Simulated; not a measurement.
# O6Pb2TeMg, r2SCAN: a self-consistent calculation at fixed positions

Program: an electronic-structure code (development build), plane waves with its own PAW datasets. The cell matches entry 1008899 of the Crystallography Open Database, at 1.038 times its volume per atom.

## Input

Lengths are in Å, energies in eV and positions fractional. Keys for the starting density, mixing and convergence are left out.

```yaml
crystal:
  lattice:
    - [0.0, 4.041742, 4.041742]
    - [4.041742, 0.0, 4.041742]
    - [4.041742, 4.041742, 0.0]
  atoms:
    - { symbol: O, position: [0.7393, 0.2607, 0.2607] }
    - { symbol: O, position: [0.2607, 0.7393, 0.2607] }
    - { symbol: O, position: [0.2607, 0.7393, 0.7393] }
    - { symbol: O, position: [0.7393, 0.2607, 0.7393] }
    - { symbol: O, position: [0.2607, 0.2607, 0.7393] }
    - { symbol: O, position: [0.7393, 0.7393, 0.2607] }
    - { symbol: Pb, position: [0.25, 0.25, 0.25] }
    - { symbol: Pb, position: [0.75, 0.75, 0.75] }
    - { symbol: Te, position: [0.5, 0.5, 0.5] }
    - { symbol: Mg, position: [0.0, 0.0, 0.0] }
kpoints:
  mp_grid: { grid: [4, 4, 4], shift: [0.0, 0.0, 0.0] }
magnetization:
  spin_polarized: false
scf:
  occupations: { method: fermi_dirac }
  lower_state_search: "off"
hamiltonian:
  pseudopotentials: { kind: paw }
  xc: r2scan
basis:
  ecutwfc: 500
```

## Result

- Free energy: -36174.9025 eV per cell, -3617.4902 eV per atom (its zero depends on the PAW datasets)
- Energy extrapolated to zero smearing: -36174.9025 eV per cell
- Valence electrons: 90
- k-points at the start of the run: 8
- Spin: not polarised

Electrons near each atom are the smooth valence density's integral over a sphere (radii in Å: O 0.95, Pb 1.40, Te 1.40, Mg 1.40). The spheres may overlap, only waves up to 11 Å⁻¹ are summed, and the values aren't ionic charges.

| Atom | Electrons |
|---|---|
| O 1 | 5.75 |
| O 2 | 5.75 |
| O 3 | 5.75 |
| O 4 | 5.75 |
| O 5 | 5.75 |
| O 6 | 5.75 |
| Pb 7 | 11.73 |
| Pb 8 | 11.73 |
| Te 9 | 15.27 |
| Mg 10 | 9.41 |

Long-wave Fourier components of the smooth valence density, as its integral over the cell times exp(-iG·r), in electrons:

| h k l | d, Å | Re | Im |
|---|---|---|---|
| 0 0 1 | 4.667 | -5.98 | 0.00 |
| 0 1 0 | 4.667 | -5.98 | 0.00 |
| 1 0 0 | 4.667 | -5.98 | 0.00 |
| 1 1 1 | 4.667 | -5.98 | 0.00 |
| 0 1 1 | 4.042 | 10.7 | 0.00 |
| 1 0 1 | 4.042 | 10.7 | 0.00 |
| 1 1 0 | 4.042 | 10.7 | 0.00 |
| 0 1 -1 | 2.858 | 21.1 | 0.00 |
| 1 0 -1 | 2.858 | 21.1 | 0.00 |
| 1 1 2 | 2.858 | 21.1 | 0.00 |
| 1 2 1 | 2.858 | 21.1 | 0.00 |
| 1 -1 0 | 2.858 | 21.1 | 0.00 |
| 2 1 1 | 2.858 | 21.1 | 0.00 |
| 0 1 2 | 2.437 | -0.62 | 0.00 |

This state isn't known to be the ground state.
